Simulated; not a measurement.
# O8V2In2, a composed functional: a self-consistent calculation at fixed positions

Program: an electronic-structure code (development build), plane waves with its own PAW datasets. The cell is a slab in vacuum. It was generated, and needn't be a real material.

## Input

Lengths are in Å, energies in eV and positions fractional. Keys for the starting density, mixing and convergence are left out.

```yaml
crystal:
  lattice:
    - [5.189139, 0.0, 0.0]
    - [-1.924655, -4.827938, 0.0]
    - [0.0, 0.0, 22.31639693]
  atoms:
    - { symbol: O, position: [0.253105, 0.753763, 0.40853612] }
    - { symbol: O, position: [0.757825, 0.258058, 0.55702536] }
    - { symbol: O, position: [0.750115, 0.25014, 0.38088586] }
    - { symbol: O, position: [0.245274, 0.74581, 0.53197376] }
    - { symbol: V, position: [0.372507, 0.639483, 0.46965487] }
    - { symbol: V, position: [0.630261, 0.360924, 0.61843704] }
    - { symbol: O, position: [0.742593, 0.783551, 0.46944195] }
    - { symbol: O, position: [0.269914, 0.225926, 0.61903281] }
    - { symbol: O, position: [0.780494, 0.734781, 0.61911414] }
    - { symbol: O, position: [0.215759, 0.259819, 0.46925879] }
    - { symbol: In, position: [0.000865, 0.002687, 0.39430301] }
    - { symbol: In, position: [0.995863, 0.995183, 0.54485663] }
kpoints:
  mp_grid: { grid: [4, 4, 1], shift: [0.0, 0.5, 0.0] }
magnetization:
  spin_polarized: false
scf:
  occupations: { method: fermi_dirac }
  lower_state_search: "off"
hamiltonian:
  pseudopotentials: { kind: paw }
  xc: { exchange: { rpw86: 0.3, pbe: 0.7 }, correlation: pbe }
efield:
  axis: 3
  dipole_correction: true
  amplitude: -0.148
basis:
  ecutwfc: 420
```

## Result

- Free energy: -21614.4301 eV per cell, -1801.2025 eV per atom (its zero depends on the PAW datasets)
- Energy extrapolated to zero smearing: -21614.3140 eV per cell
- Valence electrons: 100
- k-points at the start of the run: 8
- Spin: not polarised

Electrons near each atom are the smooth valence density's integral over a sphere (radii in Å: O 0.95, V 1.40, In 1.40). The spheres may overlap, only waves up to 11 Å⁻¹ are summed, and the values aren't ionic charges.

| Atom | Electrons |
|---|---|
| O 1 | 5.66 |
| O 2 | 5.67 |
| O 3 | 5.33 |
| O 4 | 5.67 |
| V 5 | 14.21 |
| V 6 | 13.59 |
| O 7 | 5.72 |
| O 8 | 5.63 |
| O 9 | 5.60 |
| O 10 | 5.69 |
| In 11 | 11.36 |
| In 12 | 11.50 |

Long-wave Fourier components of the smooth valence density, as its integral over the cell times exp(-iG·r), in electrons:

| h k l | d, Å | Re | Im |
|---|---|---|---|
| 0 0 1 | 22.316 | -85.8 | 3.74 |
| 0 0 2 | 11.158 | 50.5 | -4.64 |
| 0 0 3 | 7.439 | -11.1 | 1.91 |
| 0 0 4 | 5.579 | -15.4 | 2.68 |
| 0 1 0 | 4.828 | 7.41 | 0.11 |
| 1 0 0 | 4.820 | 7.20 | 0.37 |
| 0 1 1 | 4.719 | -0.18 | -9.48 |
| 0 1 -1 | 4.719 | -13.0 | 3.79 |
| 1 0 1 | 4.712 | -12.9 | -4.15 |
| 1 0 -1 | 4.712 | -0.10 | 8.67 |
| 0 0 5 | 4.463 | 21.2 | -6.09 |
| 0 1 2 | 4.431 | -6.48 | 17.8 |
| 0 1 -2 | 4.431 | 15.2 | 0.68 |
| 1 0 2 | 4.425 | 15.3 | -0.34 |

This state isn't known to be the ground state.
